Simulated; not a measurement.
# Rb4Sn2In4, PBE: a self-consistent calculation at fixed positions

Program: an electronic-structure code (development build), plane waves with its own PAW datasets. The cell is a known structure type with other elements put in, then strained and with its atoms displaced. It was generated, and needn't be a real material.

## Input

Lengths are in Å, energies in eV and positions fractional. Keys for the starting density, mixing and convergence are left out.

```yaml
crystal:
  lattice:
    - [0.122491, 0.040751, 7.155419]
    - [7.425374, -3.967558, 3.679116]
    - [7.238486, 3.846833, -3.432546]
  atoms:
    - { symbol: Rb, position: [0.322859, 0.059672, 0.674038] }
    - { symbol: Rb, position: [0.67307, 0.019282, 0.325795] }
    - { symbol: Rb, position: [0.250241, 0.657327, 0.062104] }
    - { symbol: Rb, position: [0.857554, 0.307905, 0.975806] }
    - { symbol: Sn, position: [0.294542, 0.502349, 0.505174] }
    - { symbol: Sn, position: [0.76692, 0.487887, 0.497924] }
    - { symbol: In, position: [0.332673, 0.780621, 0.415956] }
    - { symbol: In, position: [0.739215, 0.196403, 0.619655] }
    - { symbol: In, position: [0.183327, 0.438923, 0.76474] }
    - { symbol: In, position: [0.800385, 0.557174, 0.214612] }
kpoints:
  mp_grid: { grid: [4, 3, 3], shift: [0.0, 0.0, 0.5] }
magnetization:
  spin_polarized: false
scf:
  occupations: { method: fermi_dirac }
  lower_state_search: "off"
hamiltonian:
  pseudopotentials: { kind: paw }
  xc: pbe
basis:
  ecutwfc: 420
```

## Result

- Free energy: -47507.5274 eV per cell, -4750.7527 eV per atom (its zero depends on the PAW datasets)
- Energy extrapolated to zero smearing: -47507.4214 eV per cell
- Valence electrons: 116
- k-points at the start of the run: 19
- Spin: not polarised

Electrons near each atom are the smooth valence density's integral over a sphere (radii in Å: Rb 1.40, Sn 1.40, In 1.40). The spheres may overlap, only waves up to 11 Å⁻¹ are summed, and the values aren't ionic charges.

| Atom | Electrons |
|---|---|
| Rb 1 | 7.47 |
| Rb 2 | 7.45 |
| Rb 3 | 7.49 |
| Rb 4 | 7.47 |
| Sn 5 | 12.45 |
| Sn 6 | 12.54 |
| In 7 | 11.55 |
| In 8 | 11.56 |
| In 9 | 11.51 |
| In 10 | 11.53 |

Long-wave Fourier components of the smooth valence density, as its integral over the cell times exp(-iG·r), in electrons:

| h k l | d, Å | Re | Im |
|---|---|---|---|
| 0 1 1 | 7.328 | 30.5 | 1.90 |
| 0 1 0 | 6.971 | -32.8 | -4.97 |
| 0 0 1 | 6.875 | -32.2 | 0.88 |
| 1 1 0 | 6.516 | 8.83 | -4.86 |
| 1 0 -1 | 6.343 | -0.28 | -3.99 |
| 1 0 0 | 5.319 | -2.14 | 0.56 |
| 1 1 -1 | 5.258 | 3.14 | 1.49 |
| 1 2 0 | 4.347 | 9.98 | 5.61 |
| 1 1 1 | 4.334 | -17.3 | -2.60 |
| 1 -1 -1 | 4.276 | 15.1 | -1.57 |
| 1 0 -2 | 4.200 | -12.0 | 0.38 |
| 0 2 1 | 4.180 | -23.2 | -1.11 |
| 0 1 2 | 4.117 | -24.3 | 6.59 |
| 1 2 1 | 4.100 | 11.9 | -1.12 |

This state isn't known to be the ground state.
